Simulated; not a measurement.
# Hg2Cs4Se4, Hartree-Fock: a self-consistent calculation at fixed positions

Program: an electronic-structure code (development build), plane waves with its own PAW datasets. The cell is strained, with displaced atoms. It was generated, and needn't be a real material.

## Input

Lengths are in Å, energies in eV and positions fractional. Keys for the starting density, mixing and convergence are left out.

```yaml
crystal:
  lattice:
    - [8.146977, 0.055263, -0.042448]
    - [0.069747, 10.485315, 0.138038]
    - [-0.024433, 0.062954, 4.386591]
  atoms:
    - { symbol: Hg, position: [0.500605, 0.501625, 0.993911] }
    - { symbol: Hg, position: [0.002577, 0.999936, 0.999256] }
    - { symbol: Cs, position: [0.388135, 0.831534, 0.49676] }
    - { symbol: Cs, position: [0.606092, 0.169643, 0.498416] }
    - { symbol: Cs, position: [0.890738, 0.669208, 0.502019] }
    - { symbol: Cs, position: [0.107081, 0.332291, 0.501531] }
    - { symbol: Se, position: [0.233403, 0.592369, 0.006818] }
    - { symbol: Se, position: [0.7691, 0.401065, 0.001692] }
    - { symbol: Se, position: [0.727692, 0.903921, 0.001265] }
    - { symbol: Se, position: [0.268859, 0.093141, 0.996013] }
kpoints:
  mp_grid: { grid: [2, 1, 3], shift: [0, 0, 0] }
magnetization:
  spin_polarized: false
scf:
  occupations: { method: fermi_dirac }
hamiltonian:
  pseudopotentials: { kind: paw }
  xc: hf
basis:
  ecutwfc: 420
```

## Result

The hybrid ran on the mesh above. Its free energy and density were then corrected to a 3×2×4 mesh, by adding the change that a PBE run showed between the two meshes.

- Free energy: -71515.8326 eV per cell, -7151.5833 eV per atom (its zero depends on the PAW datasets)
- Valence electrons: 140
- k-points at the start of the run: 4
- Spin: not polarised

Electrons near each atom are the smooth valence density's integral over a sphere (radii in Å: Hg 1.40, Cs 1.40, Se 1.40). The spheres may overlap, only waves up to 11 Å⁻¹ are summed, and the values aren't ionic charges.

| Atom | Electrons |
|---|---|
| Hg 1 | 18.71 |
| Hg 2 | 18.66 |
| Cs 3 | 6.70 |
| Cs 4 | 6.69 |
| Cs 5 | 6.69 |
| Cs 6 | 6.70 |
| Se 7 | 15.17 |
| Se 8 | 15.14 |
| Se 9 | 15.10 |
| Se 10 | 15.15 |

Long-wave Fourier components of the smooth valence density, as its integral over the cell times exp(-iG·r), in electrons:

| h k l | d, Å | Re | Im |
|---|---|---|---|
| 0 1 0 | 10.482 | 0.07 | -0.08 |
| 1 0 0 | 8.146 | -0.47 | -0.41 |
| 1 1 0 | 6.475 | 19.4 | -0.73 |
| 1 -1 0 | 6.390 | 18.9 | 0.15 |
| 0 2 0 | 5.241 | 41.9 | 0.41 |
| 1 2 0 | 4.435 | -38.7 | -1.30 |
| 0 0 1 | 4.385 | 64.2 | 0.15 |
| 1 -2 0 | 4.380 | 38.3 | -2.17 |
| 0 1 1 | 4.086 | 0.63 | 0.04 |
| 2 0 0 | 4.073 | -16.6 | -0.66 |
| 0 1 -1 | 4.006 | -0.33 | -0.21 |
| 1 0 -1 | 3.879 | -0.41 | 0.26 |
| 1 0 1 | 3.844 | -0.47 | -0.54 |
| 2 1 0 | 3.814 | -8.57 | -0.91 |

This state isn't known to be the ground state.
